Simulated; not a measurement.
# YbB2Ru3, r2SCAN: a self-consistent calculation at fixed positions

Program: an electronic-structure code (development build), plane waves with its own PAW datasets. The cell matches entry 4331432 of the Crystallography Open Database, at 1.039 times its volume per atom.

## Input

Lengths are in Å, energies in eV and positions fractional. Keys for the starting density, mixing and convergence are left out.

```yaml
crystal:
  lattice:
    - [5.52471833, 0.0, 0.0]
    - [-2.76235916, 4.78454383, 0.0]
    - [0.0, 0.0, 3.04193787]
  atoms:
    - { symbol: Yb, position: [0.0, 0.0, 0.0] }
    - { symbol: B, position: [0.3333, 0.6667, 0.0] }
    - { symbol: B, position: [0.6666, 0.3333, 0.0] }
    - { symbol: Ru, position: [0.5, 0.0, 0.5] }
    - { symbol: Ru, position: [0.5, 0.5, 0.5] }
    - { symbol: Ru, position: [0.0, 0.5, 0.5] }
kpoints:
  mp_grid: { grid: [4, 4, 6], shift: [0.0, 0.0, 0.5] }
magnetization:
  spin_polarized: false
scf:
  occupations: { method: fermi_dirac }
  lower_state_search: standard
hamiltonian:
  pseudopotentials: { kind: paw }
  xc: r2scan
basis:
  ecutwfc: 500
```

## Result

- Free energy: -31793.5609 eV per cell, -5298.9268 eV per atom (its zero depends on the PAW datasets)
- Energy extrapolated to zero smearing: -31793.4400 eV per cell
- Valence electrons: 78
- k-points at the start of the run: 21
- Spin: not polarised

Electrons near each atom are the smooth valence density's integral over a sphere (radii in Å: Yb 1.40, B 1.15, Ru 1.40). The spheres may overlap, only waves up to 11 Å⁻¹ are summed, and the values aren't ionic charges.

| Atom | Electrons |
|---|---|
| Yb 1 | 22.07 |
| B 2 | 3.10 |
| B 3 | 3.10 |
| Ru 4 | 15.47 |
| Ru 5 | 15.47 |
| Ru 6 | 15.47 |

Long-wave Fourier components of the smooth valence density, as its integral over the cell times exp(-iG·r), in electrons:

| h k l | d, Å | Re | Im |
|---|---|---|---|
| 1 0 0 | 4.785 | 5.02 | 0.00 |
| 1 -1 0 | 4.785 | 5.02 | 0.00 |
| 0 1 0 | 4.785 | 5.02 | 0.00 |
| 0 0 1 | 3.042 | -9.98 | 0.00 |
| 2 -1 0 | 2.762 | 8.86 | 0.00 |
| 1 1 0 | 2.762 | 8.86 | 0.00 |
| 1 -2 0 | 2.762 | 8.86 | 0.00 |
| 1 0 1 | 2.567 | 22.0 | 0.00 |
| 1 0 -1 | 2.567 | 22.0 | 0.00 |
| 1 -1 1 | 2.567 | 22.0 | 0.00 |
| 1 -1 -1 | 2.567 | 22.0 | 0.00 |
| 0 1 1 | 2.567 | 22.0 | 0.00 |
| 0 1 -1 | 2.567 | 22.0 | 0.00 |
| 2 0 0 | 2.392 | 35.6 | 0.00 |

This state isn't known to be the ground state.
